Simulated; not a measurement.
# TmSi2B2, PBE: a self-consistent calculation at fixed positions

Program: an electronic-structure code (development build), plane waves with its own PAW datasets. The cell is a known structure type with other elements put in, then strained and with its atoms displaced. It was generated, and needn't be a real material.

## Input

Lengths are in Å, energies in eV and positions fractional. Keys for the starting density, mixing and convergence are left out.

```yaml
crystal:
  lattice:
    - [-0.028959, 3.914341, 0.056526]
    - [3.918435, -0.028959, 0.024279]
    - [1.916417, 1.876755, -4.455355]
  atoms:
    - { symbol: Tm, position: [0.984085, 0.995046, 0.96909] }
    - { symbol: Si, position: [0.367698, 0.404523, 0.230643] }
    - { symbol: Si, position: [0.593301, 0.659011, 0.754753] }
    - { symbol: B, position: [0.765922, 0.139905, 0.503181] }
    - { symbol: B, position: [0.221469, 0.758797, 0.4685] }
kpoints:
  mp_grid: { grid: [5, 5, 4], shift: [0.5, 0.5, 0.0] }
magnetization:
  spin_polarized: false
scf:
  occupations: { method: fermi_dirac }
  lower_state_search: "off"
hamiltonian:
  pseudopotentials: { kind: paw }
  xc: pbe
basis:
  ecutwfc: 420
```

## Result

- Free energy: -14492.8114 eV per cell, -2898.5623 eV per atom (its zero depends on the PAW datasets)
- Energy extrapolated to zero smearing: -14492.6804 eV per cell
- Valence electrons: 37
- k-points at the start of the run: 51
- Spin: not polarised

Electrons near each atom are the smooth valence density's integral over a sphere (radii in Å: Tm 1.40, Si 1.40, B 1.15). The spheres may overlap, only waves up to 11 Å⁻¹ are summed, and the values aren't ionic charges.

| Atom | Electrons |
|---|---|
| Tm 1 | 21.05 |
| Si 2 | 3.75 |
| Si 3 | 4.05 |
| B 4 | 2.80 |
| B 5 | 2.60 |

Long-wave Fourier components of the smooth valence density, as its integral over the cell times exp(-iG·r), in electrons:

| h k l | d, Å | Re | Im |
|---|---|---|---|
| 0 0 1 | 4.494 | 14.8 | 3.35 |
| 1 0 0 | 3.627 | 15.3 | 1.52 |
| 0 1 0 | 3.608 | 16.3 | 1.44 |
| 0 1 1 | 3.575 | 13.5 | 3.95 |
| 1 0 1 | 3.550 | 13.4 | 4.46 |
| 1 -1 0 | 2.790 | 14.6 | 2.29 |
| 1 1 1 | 2.748 | 13.7 | 3.64 |
| 1 0 -1 | 2.413 | 14.1 | -1.28 |
| 0 1 -1 | 2.395 | 13.1 | -2.56 |
| 1 -1 -1 | 2.383 | 15.0 | -2.28 |
| 1 1 0 | 2.376 | 14.9 | 2.38 |
| 0 1 2 | 2.365 | 12.8 | 5.48 |
| 1 -1 1 | 2.358 | 14.2 | 3.17 |
| 1 0 2 | 2.346 | 12.8 | 6.50 |

This state isn't known to be the ground state.
